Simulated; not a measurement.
# Pt2H8K4Co, BLYP: a self-consistent calculation at fixed positions

Program: an electronic-structure code (development build), plane waves with its own PAW datasets. The cell is a crystal's, with a point defect. It was generated, and needn't be a real material.

## Input

Lengths are in Å, energies in eV and positions fractional. Keys for the starting density, mixing and convergence are left out.

```yaml
crystal:
  lattice:
    - [5.757674, 0.116846, -0.053268]
    - [0.116846, 5.83673, -0.050858]
    - [-0.077154, -0.073663, 8.268516]
  atoms:
    - { symbol: Pt, position: [0.013638, 0.013053, 0.999173] }
    - { symbol: Pt, position: [0.474094, 0.481381, 0.504044] }
    - { symbol: H, position: [0.213056, 0.198401, 0.995163] }
    - { symbol: H, position: [0.280995, 0.696364, 0.483352] }
    - { symbol: H, position: [0.803344, 0.804118, 0.999511] }
    - { symbol: H, position: [0.687797, 0.29068, 0.495734] }
    - { symbol: H, position: [0.985661, 0.981721, 0.193512] }
    - { symbol: H, position: [0.495351, 0.494644, 0.69116] }
    - { symbol: H, position: [0.50922, 0.507711, 0.302018] }
    - { symbol: H, position: [0.988979, 0.005834, 0.79427] }
    - { symbol: K, position: [0.992701, 0.496101, 0.246754] }
    - { symbol: K, position: [0.984232, 0.510478, 0.732314] }
    - { symbol: K, position: [0.487796, 0.994297, 0.247157] }
    - { symbol: K, position: [0.509317, 0.005277, 0.76871] }
    - { symbol: Co, position: [0.001403, 0.972317, 0.514685] }
kpoints:
  mp_grid: { grid: [3, 3, 2], shift: [0.0, 0.0, 0.0] }
magnetization:
  spin_polarized: false
scf:
  occupations: { method: tetrahedron }
  lower_state_search: "off"
hamiltonian:
  pseudopotentials: { kind: paw }
  xc: blyp
basis:
  ecutwfc: 420
```

## Result

- Free energy: -36535.7206 eV per cell, -2435.7147 eV per atom (its zero depends on the PAW datasets)
- Valence electrons: 97
- k-points at the start of the run: 10
- Spin: not polarised

Electrons near each atom are the smooth valence density's integral over a sphere (radii in Å: Pt 1.40, H 0.66, K 1.40, Co 1.39). The spheres may overlap, only waves up to 11 Å⁻¹ are summed, and the values aren't ionic charges.

| Atom | Electrons |
|---|---|
| Pt 1 | 17.28 |
| Pt 2 | 17.36 |
| H 3 | 0.74 |
| H 4 | 0.70 |
| H 5 | 0.67 |
| H 6 | 0.71 |
| H 7 | 0.70 |
| H 8 | 0.78 |
| H 9 | 0.70 |
| H 10 | 0.68 |
| K 11 | 7.83 |
| K 12 | 7.83 |
| K 13 | 7.83 |
| K 14 | 7.83 |
| Co 15 | 15.97 |

Long-wave Fourier components of the smooth valence density, as its integral over the cell times exp(-iG·r), in electrons:

| h k l | d, Å | Re | Im |
|---|---|---|---|
| 0 0 1 | 8.267 | -15.9 | 1.82 |
| 0 1 0 | 5.832 | 15.5 | -0.06 |
| 1 0 0 | 5.753 | 15.7 | -3.02 |
| 0 1 -1 | 4.804 | 18.5 | -3.27 |
| 1 0 -1 | 4.763 | 16.0 | 0.14 |
| 0 1 1 | 4.728 | 18.2 | -0.94 |
| 1 0 1 | 4.683 | 13.6 | 2.39 |
| 1 1 0 | 4.181 | 19.1 | 3.56 |
| 0 0 2 | 4.133 | 17.1 | -3.52 |
| 1 -1 0 | 4.016 | 19.9 | -3.39 |
| 1 1 -1 | 3.769 | -14.9 | -9.62 |
| 1 1 1 | 3.693 | -18.2 | -6.38 |
| 1 -1 -1 | 3.614 | -11.4 | 0.15 |
| 1 -1 1 | 3.611 | -10.2 | 3.91 |

This state isn't known to be the ground state.
